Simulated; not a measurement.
# La2Co2O3Se2, HSE06: a self-consistent calculation at fixed positions

Program: an electronic-structure code (development build), plane waves with its own PAW datasets. The cell is strained, with displaced atoms. It was generated, and needn't be a real material.

## Input

Lengths are in Å, energies in eV and positions fractional. Keys for the starting density, mixing and convergence are left out.

```yaml
crystal:
  lattice:
    - [0.002832, 4.012887, -0.028434]
    - [4.01095, 0.002832, -0.036727]
    - [2.090026, 2.072222, -9.122103]
  atoms:
    - { symbol: La, position: [0.655133, 0.709993, 0.654864] }
    - { symbol: La, position: [0.359407, 0.329978, 0.360147] }
    - { symbol: Co, position: [0.98587, 0.476259, 0.01645] }
    - { symbol: Co, position: [0.584304, 0.015925, 0.987717] }
    - { symbol: O, position: [0.262249, 0.720454, 0.486885] }
    - { symbol: O, position: [0.736206, 0.16321, 0.48615] }
    - { symbol: O, position: [0.46095, 0.515849, 0.021572] }
    - { symbol: Se, position: [0.052179, 0.083925, 0.832227] }
    - { symbol: Se, position: [0.878888, 0.870521, 0.196959] }
kpoints:
  mp_grid: { grid: [3, 3, 1], shift: [0, 0, 0] }
magnetization:
  spin_polarized: false
scf:
  occupations: { method: fermi_dirac }
hamiltonian:
  pseudopotentials: { kind: paw }
  xc: hse06
basis:
  ecutwfc: 420
```

## Result

The hybrid ran on the mesh above. Its free energy and density were then corrected to a 5×5×2 mesh, by adding the change that a PBE run showed between the two meshes.

- Free energy: -35407.3841 eV per cell, -3934.1538 eV per atom (its zero depends on the PAW datasets)
- Valence electrons: 106
- k-points at the start of the run: 5
- Spin: not polarised

Electrons near each atom are the smooth valence density's integral over a sphere (radii in Å: La 1.40, Co 1.39, O 0.95, Se 1.40). The spheres may overlap, only waves up to 11 Å⁻¹ are summed, and the values aren't ionic charges.

| Atom | Electrons |
|---|---|
| La 1 | 8.25 |
| La 2 | 8.40 |
| Co 3 | 16.74 |
| Co 4 | 16.96 |
| O 5 | 5.74 |
| O 6 | 5.80 |
| O 7 | 5.69 |
| Se 8 | 15.39 |
| Se 9 | 15.16 |

Long-wave Fourier components of the smooth valence density, as its integral over the cell times exp(-iG·r), in electrons:

| h k l | d, Å | Re | Im |
|---|---|---|---|
| 0 0 1 | 9.088 | 27.5 | -2.89 |
| 0 0 2 | 4.544 | 23.7 | 3.31 |
| 0 1 1 | 3.931 | 9.83 | 1.64 |
| 1 0 1 | 3.930 | 14.6 | 8.50 |
| 1 0 0 | 3.907 | 10.2 | 12.0 |
| 0 1 0 | 3.901 | 12.1 | 1.04 |
| 0 1 2 | 3.373 | 5.31 | 2.12 |
| 1 0 2 | 3.367 | 0.06 | 1.83 |
| 1 0 -1 | 3.324 | 5.31 | 7.39 |
| 0 1 -1 | 3.316 | -2.60 | -8.32 |
| 0 0 3 | 3.029 | 6.64 | -0.37 |
| 1 1 1 | 2.838 | 1.44 | 5.16 |
| 1 -1 0 | 2.835 | 0.28 | 12.6 |
| 1 1 2 | 2.727 | -6.21 | 11.8 |

This state isn't known to be the ground state.
